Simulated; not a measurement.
# SH2, a composed functional: a self-consistent calculation at fixed positions

Program: an electronic-structure code (development build), plane waves with its own PAW datasets. The cell is a known structure type with other elements put in, at an estimated volume. It was generated, and needn't be a real material.

## Input

Lengths are in Å, energies in eV and positions fractional. Keys for the starting density, mixing and convergence are left out.

```yaml
crystal:
  lattice:
    - [0.0, 2.923806, 2.923806]
    - [2.923806, 0.0, 2.923806]
    - [2.923806, 2.923806, 0.0]
  atoms:
    - { symbol: S, position: [0.0, 0.0, 0.0] }
    - { symbol: H, position: [0.25, 0.25, 0.25] }
    - { symbol: H, position: [0.75, 0.75, 0.75] }
kpoints:
  mp_grid: { grid: [5, 5, 5], shift: [0.0, 0.0, 0.0] }
magnetization:
  spin_polarized: false
scf:
  occupations: { method: fermi_dirac, width: 0.0783 }
  lower_state_search: "off"
hamiltonian:
  pseudopotentials: { kind: paw }
  xc: { exchange: b88, correlation: pbe }
basis:
  ecutwfc: 420
```

## Result

- Free energy: -932.5964 eV per cell, -310.8655 eV per atom (its zero depends on the PAW datasets)
- Energy extrapolated to zero smearing: -932.5752 eV per cell
- Valence electrons: 8
- k-points at the start of the run: 10
- Spin: not polarised

Electrons near each atom are the smooth valence density's integral over a sphere (radii in Å: S 1.32, H 0.66). The spheres may overlap, only waves up to 11 Å⁻¹ are summed, and the values aren't ionic charges.

| Atom | Electrons |
|---|---|
| S 1 | 4.78 |
| H 2 | 0.38 |
| H 3 | 0.38 |

Long-wave Fourier components of the smooth valence density, as its integral over the cell times exp(-iG·r), in electrons:

| h k l | d, Å | Re | Im |
|---|---|---|---|
| 0 1 0 | 3.376 | 2.99 | 0.00 |
| 1 0 0 | 3.376 | 2.99 | 0.00 |
| 0 0 1 | 3.376 | 2.99 | 0.00 |
| 1 1 1 | 3.376 | 2.99 | 0.00 |
| 0 1 1 | 2.924 | 1.37 | 0.00 |
| 1 0 1 | 2.924 | 1.37 | 0.00 |
| 1 1 0 | 2.924 | 1.37 | 0.00 |
| 0 1 -1 | 2.067 | 1.47 | 0.00 |
| 1 0 -1 | 2.067 | 1.47 | 0.00 |
| 1 1 2 | 2.067 | 1.47 | 0.00 |
| 1 2 1 | 2.067 | 1.47 | 0.00 |
| 1 -1 0 | 2.067 | 1.47 | 0.00 |
| 2 1 1 | 2.067 | 1.47 | 0.00 |
| 0 2 1 | 1.763 | 0.36 | 0.00 |

This state isn't known to be the ground state.
